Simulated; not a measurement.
# O7Li2In2La, r2SCAN with spin-orbit coupling: a self-consistent calculation at fixed positions

Program: an electronic-structure code (development build), plane waves with its own PAW datasets. The cell is a known structure type with other elements put in, then strained and with its atoms displaced. It was generated, and needn't be a real material.

## Input

Lengths are in Å, energies in eV and positions fractional. Keys for the starting density, mixing and convergence are left out.

```yaml
crystal:
  lattice:
    - [-0.072164, 4.02974, -0.013818]
    - [4.196405, -0.072164, -0.031224]
    - [2.138048, 2.01239, -9.422988]
  atoms:
    - { symbol: O, position: [0.297957, 0.304271, 0.420755] }
    - { symbol: O, position: [0.69229, 0.735942, 0.567481] }
    - { symbol: O, position: [0.492648, 0.489309, 0.010073] }
    - { symbol: Li, position: [0.72798, 0.230628, 0.499195] }
    - { symbol: Li, position: [0.274116, 0.74274, 0.501342] }
    - { symbol: O, position: [0.612256, 0.102363, 0.795437] }
    - { symbol: O, position: [0.103719, 0.603773, 0.79728] }
    - { symbol: O, position: [0.393235, 0.905442, 0.184691] }
    - { symbol: O, position: [0.883534, 0.388389, 0.20049] }
    - { symbol: In, position: [0.404091, 0.349543, 0.229302] }
    - { symbol: In, position: [0.622665, 0.619358, 0.770804] }
    - { symbol: La, position: [0.018387, 0.033713, 0.988941] }
kpoints:
  mp_grid: { grid: [5, 5, 2], shift: [0.5, 0.0, 0.5] }
magnetization:
  noncollinear: true
  spin_orbit: true
scf:
  occupations: { method: gaussian, width: 0.1742 }
hamiltonian:
  pseudopotentials: { kind: paw_fr }
  xc: r2scan
basis:
  ecutwfc: 500
```

## Result

- Free energy: -21845.5947 eV per cell, -1820.4662 eV per atom (its zero depends on the PAW datasets)
- Energy extrapolated to zero smearing: -21845.5108 eV per cell
- Valence electrons: 85
- k-points at the start of the run: 25
- Spin: spinor wavefunctions, with every site's spin moment under 0.01 μB

Electrons near each atom are the smooth valence density's integral over a sphere (radii in Å: O 0.95, Li 1.40, In 1.40, La 1.40). The spheres may overlap, only waves up to 11 Å⁻¹ are summed, and the values aren't ionic charges.

| Atom | Electrons |
|---|---|
| O 1 | 5.70 |
| O 2 | 5.66 |
| O 3 | 5.60 |
| Li 4 | 2.92 |
| Li 5 | 2.96 |
| O 6 | 5.64 |
| O 7 | 5.69 |
| O 8 | 5.62 |
| O 9 | 5.67 |
| In 10 | 12.46 |
| In 11 | 12.10 |
| La 12 | 7.99 |

Long-wave Fourier components of the smooth valence density, as its integral over the cell times exp(-iG·r), in electrons:

| h k l | d, Å | Re | Im |
|---|---|---|---|
| 0 0 1 | 9.399 | 10.0 | 0.20 |
| 0 0 2 | 4.700 | -13.1 | -0.41 |
| 0 1 1 | 4.107 | -17.3 | -2.13 |
| 0 1 0 | 4.080 | -13.2 | -2.88 |
| 1 0 1 | 3.944 | -13.4 | 0.80 |
| 1 0 0 | 3.933 | -17.4 | 0.66 |
| 0 1 2 | 3.511 | 14.5 | 0.13 |
| 0 1 -1 | 3.460 | 17.7 | -1.68 |
| 1 0 2 | 3.400 | 13.5 | 0.34 |
| 1 0 -1 | 3.377 | 15.5 | -2.54 |
| 0 0 3 | 3.133 | -18.0 | -1.83 |
| 1 -1 0 | 2.958 | 9.96 | -0.84 |
| 1 1 1 | 2.855 | 9.91 | -2.11 |
| 1 -1 -1 | 2.826 | 3.36 | -1.52 |

A later search on this cell and these settings reached a lower state, so the state above isn't the ground state.
